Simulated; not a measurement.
# Pr4K4Sn4, r2SCAN +U: a self-consistent calculation at fixed positions

Program: an electronic-structure code (development build), plane waves with its own PAW datasets. The cell is a known structure type with other elements put in, at an estimated volume. It was generated, and needn't be a real material.

## Input

Lengths are in Å, energies in eV and positions fractional. Keys for the starting density, mixing and convergence are left out.

```yaml
crystal:
  lattice:
    - [4.770675, 0.0, 0.0]
    - [-2.385338, 4.131527, 0.0]
    - [0.0, 0.0, 19.050856]
  atoms:
    - { symbol: Pr, position: [0.0, 0.0, 0.0] }
    - { symbol: Pr, position: [0.0, 0.0, 0.5] }
    - { symbol: Pr, position: [0.0, 0.0, 0.25] }
    - { symbol: Pr, position: [0.0, 0.0, 0.75] }
    - { symbol: K, position: [0.6667, 0.3333, 0.16205] }
    - { symbol: K, position: [0.3334, 0.6667, 0.66205] }
    - { symbol: K, position: [0.6667, 0.3333, 0.33795] }
    - { symbol: K, position: [0.3333, 0.6666, 0.83795] }
    - { symbol: Sn, position: [0.3333, 0.6667, 0.11684] }
    - { symbol: Sn, position: [0.6666, 0.3333, 0.61684] }
    - { symbol: Sn, position: [0.3333, 0.6667, 0.38316] }
    - { symbol: Sn, position: [0.6667, 0.3334, 0.88316] }
kpoints:
  mp_grid: { grid: [4, 4, 1], shift: [0.0, 0.0, 0.0] }
magnetization:
  spin_polarized: false
scf:
  occupations: { method: fermi_dirac }
hamiltonian:
  pseudopotentials: { kind: paw }
  xc: r2scan
  hubbard:
    projectors: all-electron-ortho-atomic
    sites: [{ species: Pr, l: f, u: 3.51, j: 0.42 }]
basis:
  ecutwfc: 500
```

## Result

- Free energy: -58104.0332 eV per cell, -4842.0028 eV per atom (its zero depends on the PAW datasets)
- Energy extrapolated to zero smearing: -58103.8659 eV per cell
- Valence electrons: 144
- k-points at the start of the run: 7
- Spin: not polarised

Electrons near each atom are the smooth valence density's integral over a sphere (radii in Å: Pr 1.40, K 1.40, Sn 1.40). The spheres may overlap, only waves up to 11 Å⁻¹ are summed, and the values aren't ionic charges.

| Atom | Electrons |
|---|---|
| Pr 1 | 10.22 |
| Pr 2 | 10.22 |
| Pr 3 | 10.41 |
| Pr 4 | 10.41 |
| K 5 | 8.10 |
| K 6 | 8.10 |
| K 7 | 8.10 |
| K 8 | 8.10 |
| Sn 9 | 12.36 |
| Sn 10 | 12.36 |
| Sn 11 | 12.36 |
| Sn 12 | 12.36 |

Eigenvalues of the Hubbard occupation matrices (for one spin):

- Pr 1 4f: 0.00 0.00 0.00 0.02 0.03 0.03 0.99
- Pr 2 4f: 0.00 0.00 0.00 0.02 0.03 0.03 0.99
- Pr 3 4f: 0.01 0.01 0.01 0.03 0.04 0.05 0.99
- Pr 4 4f: 0.01 0.01 0.01 0.03 0.04 0.05 0.99

Long-wave Fourier components of the smooth valence density, as its integral over the cell times exp(-iG·r), in electrons:

| h k l | d, Å | Re | Im |
|---|---|---|---|
| 0 0 2 | 9.525 | -9.50 | 0.00 |
| 0 0 4 | 4.763 | -25.1 | 0.00 |
| 1 0 0 | 4.131 | -1.48 | 0.00 |
| 0 1 0 | 4.131 | -1.48 | 0.00 |
| 1 -1 0 | 4.131 | -1.48 | 0.00 |
| 1 0 1 | 4.038 | -5.60 | -0.01 |
| 1 0 -1 | 4.038 | 5.61 | 0.01 |
| 0 1 1 | 4.038 | 5.60 | -0.01 |
| 0 1 -1 | 4.038 | -5.61 | 0.01 |
| 1 -1 1 | 4.038 | 5.57 | 0.01 |
| 1 -1 -1 | 4.038 | -5.57 | -0.01 |
| 1 0 2 | 3.790 | 3.30 | 0.01 |
| 1 0 -2 | 3.790 | 3.30 | -0.01 |
| 0 1 2 | 3.790 | 3.30 | -0.01 |

This state isn't known to be the ground state.
